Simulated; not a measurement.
# PbTiO3, r2SCAN: a self-consistent calculation at fixed positions

Program: an electronic-structure code (development build), plane waves with its own PAW datasets. The cell matches entry 9011193 of the Crystallography Open Database, at 1.047 times its volume per atom.

## Input

Lengths are in Å, energies in eV and positions fractional. Keys for the starting density, mixing and convergence are left out.

```yaml
crystal:
  lattice:
    - [4.03174298, 0.0, 0.0]
    - [0.0, 4.03174298, 0.0]
    - [0.0, 0.0, 4.03174298]
  atoms:
    - { symbol: Pb, position: [0.0, 0.0, 0.0] }
    - { symbol: Ti, position: [0.5, 0.5, 0.5] }
    - { symbol: O, position: [0.5, 0.5, 0.0] }
    - { symbol: O, position: [0.5, 0.0, 0.5] }
    - { symbol: O, position: [0.0, 0.5, 0.5] }
kpoints:
  mp_grid: { grid: [5, 5, 5], shift: [0.0, 0.0, 0.0] }
magnetization:
  spin_polarized: false
scf:
  occupations: { method: fermi_dirac }
  lower_state_search: "off"
hamiltonian:
  pseudopotentials: { kind: paw }
  xc: r2scan
basis:
  ecutwfc: 500
```

## Result

- Free energy: -16135.5768 eV per cell, -3227.1154 eV per atom (its zero depends on the PAW datasets)
- Energy extrapolated to zero smearing: -16135.5768 eV per cell
- Valence electrons: 44
- k-points at the start of the run: 10
- Spin: not polarised

Electrons near each atom are the smooth valence density's integral over a sphere (radii in Å: Pb 1.40, Ti 1.40, O 0.95). The spheres may overlap, only waves up to 11 Å⁻¹ are summed, and the values aren't ionic charges.

| Atom | Electrons |
|---|---|
| Pb 1 | 11.72 |
| Ti 2 | 11.47 |
| O 3 | 5.68 |
| O 4 | 5.68 |
| O 5 | 5.68 |

Long-wave Fourier components of the smooth valence density, as its integral over the cell times exp(-iG·r), in electrons:

| h k l | d, Å | Re | Im |
|---|---|---|---|
| 0 0 1 | 4.032 | -4.35 | 0.00 |
| 0 1 0 | 4.032 | -4.35 | 0.00 |
| 1 0 0 | 4.032 | -4.35 | 0.00 |
| 0 1 1 | 2.851 | 9.49 | 0.00 |
| 0 1 -1 | 2.851 | 9.49 | 0.00 |
| 1 0 1 | 2.851 | 9.49 | 0.00 |
| 1 0 -1 | 2.851 | 9.49 | 0.00 |
| 1 1 0 | 2.851 | 9.49 | 0.00 |
| 1 -1 0 | 2.851 | 9.49 | 0.00 |
| 1 1 1 | 2.328 | 10.8 | 0.00 |
| 1 1 -1 | 2.328 | 10.8 | 0.00 |
| 1 -1 1 | 2.328 | 10.8 | 0.00 |
| 1 -1 -1 | 2.328 | 10.8 | 0.00 |
| 0 0 2 | 2.016 | 18.4 | 0.00 |

This state isn't known to be the ground state.
